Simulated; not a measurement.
# Ga2Mo6, r2SCAN: a self-consistent calculation at fixed positions

Program: an electronic-structure code (development build), plane waves with its own PAW datasets. The cell matches entry 4003992 of the Crystallography Open Database, at 0.971 times its volume per atom.

## Input

Lengths are in Å, energies in eV and positions fractional. Keys for the starting density, mixing and convergence are left out.

```yaml
crystal:
  lattice:
    - [4.88951458, 0.0, 0.0]
    - [0.0, 4.88951458, 0.0]
    - [0.0, 0.0, 4.88951458]
  atoms:
    - { symbol: Ga, position: [0.0, 0.0, 0.0] }
    - { symbol: Ga, position: [0.5, 0.5, 0.5] }
    - { symbol: Mo, position: [0.25, 0.0, 0.5] }
    - { symbol: Mo, position: [0.5, 0.75, 0.0] }
    - { symbol: Mo, position: [0.75, 0.0, 0.5] }
    - { symbol: Mo, position: [0.5, 0.25, 0.0] }
    - { symbol: Mo, position: [0.0, 0.5, 0.75] }
    - { symbol: Mo, position: [0.0, 0.5, 0.25] }
kpoints:
  mp_grid: { grid: [4, 4, 4], shift: [0.0, 0.0, 0.0] }
magnetization:
  spin_polarized: false
scf:
  occupations: { method: fermi_dirac }
  lower_state_search: "off"
hamiltonian:
  pseudopotentials: { kind: paw }
  xc: r2scan
basis:
  ecutwfc: 500
```

## Result

- Free energy: -37387.4526 eV per cell, -4673.4316 eV per atom (its zero depends on the PAW datasets)
- Energy extrapolated to zero smearing: -37387.4006 eV per cell
- Valence electrons: 110
- k-points at the start of the run: 10
- Spin: not polarised

Electrons near each atom are the smooth valence density's integral over a sphere (radii in Å: Ga 1.40, Mo 1.40). The spheres may overlap, only waves up to 11 Å⁻¹ are summed, and the values aren't ionic charges.

| Atom | Electrons |
|---|---|
| Ga 1 | 12.62 |
| Ga 2 | 12.62 |
| Mo 3 | 13.01 |
| Mo 4 | 13.01 |
| Mo 5 | 13.01 |
| Mo 6 | 13.01 |
| Mo 7 | 13.01 |
| Mo 8 | 13.01 |

Long-wave Fourier components of the smooth valence density, as its integral over the cell times exp(-iG·r), in electrons:

| h k l | d, Å | Re | Im |
|---|---|---|---|
| 0 1 1 | 3.457 | 1.91 | 0.00 |
| 0 1 -1 | 3.457 | 1.91 | 0.00 |
| 1 0 1 | 3.457 | 1.91 | 0.00 |
| 1 0 -1 | 3.457 | 1.91 | 0.00 |
| 1 1 0 | 3.457 | 1.91 | 0.00 |
| 1 -1 0 | 3.457 | 1.91 | 0.00 |
| 0 0 2 | 2.445 | 28.1 | 0.00 |
| 0 2 0 | 2.445 | 28.1 | 0.00 |
| 2 0 0 | 2.445 | 28.1 | 0.00 |
| 0 1 2 | 2.187 | 20.1 | 0.00 |
| 0 1 -2 | 2.187 | 20.1 | 0.00 |
| 0 2 1 | 2.187 | -20.1 | 0.00 |
| 0 2 -1 | 2.187 | -20.1 | 0.00 |
| 1 0 2 | 2.187 | -20.1 | 0.00 |

This state isn't known to be the ground state.
